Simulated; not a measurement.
# Cl6C2H2, r2SCAN: a self-consistent calculation at fixed positions

Program: an electronic-structure code (development build), plane waves with its own PAW datasets. The cell is a known structure type with other elements put in, at an estimated volume. It was generated, and needn't be a real material.

## Input

Lengths are in Å, energies in eV and positions fractional. Keys for the starting density, mixing and convergence are left out.

```yaml
crystal:
  lattice:
    - [5.944467, 0.0, 0.0]
    - [-2.972233, 5.148063, 0.0]
    - [0.0, 0.0, 6.73472]
  atoms:
    - { symbol: Cl, position: [0.69166, 0.63432, 0.0] }
    - { symbol: Cl, position: [0.05734, 0.69166, 0.5] }
    - { symbol: Cl, position: [0.36568, 0.05734, 0.0] }
    - { symbol: Cl, position: [0.30834, 0.36568, 0.5] }
    - { symbol: Cl, position: [0.94266, 0.30834, 0.0] }
    - { symbol: Cl, position: [0.63432, 0.94266, 0.5] }
    - { symbol: C, position: [0.6667, 0.3333, 0.08] }
    - { symbol: C, position: [0.3334, 0.6667, 0.58] }
    - { symbol: H, position: [0.6667, 0.3333, 0.231] }
    - { symbol: H, position: [0.3334, 0.6667, 0.731] }
kpoints:
  mp_grid: { grid: [4, 4, 3], shift: [0.0, 0.0, 0.5] }
magnetization:
  spin_polarized: false
scf:
  occupations: { method: fermi_dirac }
  lower_state_search: "off"
hamiltonian:
  pseudopotentials: { kind: paw }
  xc: r2scan
basis:
  ecutwfc: 500
```

## Result

- Free energy: -7039.0355 eV per cell, -703.9035 eV per atom (its zero depends on the PAW datasets)
- Energy extrapolated to zero smearing: -7039.0355 eV per cell
- Valence electrons: 52
- k-points at the start of the run: 26
- Spin: not polarised

Electrons near each atom are the smooth valence density's integral over a sphere (radii in Å: Cl 1.28, C 1.06, H 0.66). The spheres may overlap, only waves up to 11 Å⁻¹ are summed, and the values aren't ionic charges.

| Atom | Electrons |
|---|---|
| Cl 1 | 6.31 |
| Cl 2 | 6.31 |
| Cl 3 | 6.31 |
| Cl 4 | 6.31 |
| Cl 5 | 6.31 |
| Cl 6 | 6.31 |
| C 7 | 4.23 |
| C 8 | 4.23 |
| H 9 | 0.98 |
| H 10 | 0.98 |

Long-wave Fourier components of the smooth valence density, as its integral over the cell times exp(-iG·r), in electrons:

| h k l | d, Å | Re | Im |
|---|---|---|---|
| 0 1 0 | 5.148 | -4.91 | 0.00 |
| 1 0 0 | 5.148 | -4.91 | 0.00 |
| 1 -1 0 | 5.148 | -4.91 | 0.00 |
| 0 1 1 | 4.090 | -3.53 | -9.51 |
| 0 1 -1 | 4.090 | 3.53 | -9.51 |
| 1 0 1 | 4.090 | 3.53 | 9.50 |
| 1 0 -1 | 4.090 | -3.53 | 9.51 |
| 1 -1 1 | 4.090 | -3.53 | -9.50 |
| 1 -1 -1 | 4.090 | 3.53 | -9.51 |
| 0 0 2 | 3.367 | 24.7 | -4.71 |
| 1 1 0 | 2.972 | -3.74 | 0.00 |
| 1 -2 0 | 2.972 | -3.74 | 0.00 |
| 2 -1 0 | 2.972 | -3.74 | 0.00 |
| 0 1 2 | 2.818 | -1.05 | 1.80 |

This state isn't known to be the ground state.
